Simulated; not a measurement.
# Cr4Si2O8, PBE +U: a self-consistent calculation at fixed positions

Program: an electronic-structure code (development build), plane waves with its own PAW datasets. The cell matches entry 9006640 of the Crystallography Open Database, at 0.993 times its volume per atom.

## Input

Lengths are in Å, energies in eV and positions fractional. Keys for the starting density, mixing and convergence are left out.

```yaml
crystal:
  lattice:
    - [0.0, 5.56958401, 4.78121932]
    - [2.84363003, 0.0, 4.78121932]
    - [2.84363003, 5.56958401, 0.0]
  atoms:
    - { symbol: Cr, position: [0.48166, 0.48166, 0.76834], spin: 3.0 }
    - { symbol: Cr, position: [0.76834, 0.76834, 0.48166], spin: 3.0 }
    - { symbol: Cr, position: [0.51834, 0.51834, 0.23166], spin: -3.0 }
    - { symbol: Cr, position: [0.23166, 0.23166, 0.51834], spin: -3.0 }
    - { symbol: Si, position: [0.125, 0.125, 0.125] }
    - { symbol: Si, position: [0.875, 0.875, 0.875] }
    - { symbol: O, position: [0.32268, 0.13702, 0.7757] }
    - { symbol: O, position: [0.13702, 0.32268, 0.2646] }
    - { symbol: O, position: [0.2646, 0.7757, 0.13702] }
    - { symbol: O, position: [0.7757, 0.2646, 0.32268] }
    - { symbol: O, position: [0.67732, 0.86298, 0.2243] }
    - { symbol: O, position: [0.86298, 0.67732, 0.7354] }
    - { symbol: O, position: [0.7354, 0.2243, 0.86298] }
    - { symbol: O, position: [0.2243, 0.7354, 0.67732] }
kpoints:
  mp_grid: { grid: [4, 4, 4], shift: [0.0, 0.5, 0.5] }
magnetization:
  spin_polarized: true
scf:
  occupations: { method: cold, width: 0.274 }
hamiltonian:
  pseudopotentials: { kind: paw }
  xc: pbe
  hubbard:
    projectors: all-electron-ortho-atomic
    sites: [{ species: Cr, l: d, u_eff: 6.27 }]
basis:
  ecutwfc: 420
```

## Result

- Free energy: -19321.1314 eV per cell, -1380.0808 eV per atom (its zero depends on the PAW datasets)
- Energy extrapolated to zero smearing: -19321.1314 eV per cell
- Valence electrons: 112
- k-points at the start of the run: 32 (the crystal's symmetry wasn't imposed)
- Spin: collinear
- Total spin moment of the cell: about 0.0 μB

Electrons near each atom are the smooth valence density's integral over a sphere (radii in Å: Cr 1.40, Si 1.40, O 0.95). The spheres may overlap, only waves up to 11 Å⁻¹ are summed, and the values aren't ionic charges. The spin moments are the program's own, from other spheres that don't overlap.

| Atom | Electrons | Spin moment, μB |
|---|---|---|
| Cr 1 | 13.38 | -3.06 |
| Cr 2 | 13.38 | 3.06 |
| Cr 3 | 13.38 | -3.06 |
| Cr 4 | 13.38 | 3.06 |
| Si 5 | 7.40 | 0.00 |
| Si 6 | 7.40 | 0.00 |
| O 7 | 5.90 | -0.03 |
| O 8 | 5.90 | -0.03 |
| O 9 | 5.90 | 0.03 |
| O 10 | 5.90 | 0.03 |
| O 11 | 5.90 | -0.03 |
| O 12 | 5.90 | -0.03 |
| O 13 | 5.90 | 0.03 |
| O 14 | 5.90 | 0.03 |

Long-wave Fourier components of the smooth valence density, as its integral over the cell times exp(-iG·r), in electrons:

| h k l | d, Å | Re | Im |
|---|---|---|---|
| 0 0 1 | 4.476 | -14.0 | 0.00 |
| 0 1 0 | 4.476 | -14.0 | 0.00 |
| 1 0 0 | 4.476 | -14.0 | 0.00 |
| 1 1 1 | 4.476 | 14.0 | 0.00 |
| 0 1 -1 | 3.628 | -0.61 | 0.00 |
| 2 1 1 | 3.628 | 0.61 | 0.00 |
| 1 0 2 | 2.957 | 0.13 | 0.00 |
| 1 -1 1 | 2.957 | -0.13 | 0.00 |
| 2 0 1 | 2.957 | 0.13 | 0.00 |
| 2 1 2 | 2.957 | 0.13 | 0.00 |
| 2 0 2 | 2.785 | -25.9 | 0.00 |
| 1 1 -1 | 2.698 | 27.7 | 0.00 |
| 1 2 0 | 2.698 | -27.7 | 0.00 |
| 2 1 0 | 2.698 | -27.7 | 0.00 |

This state isn't known to be the ground state.
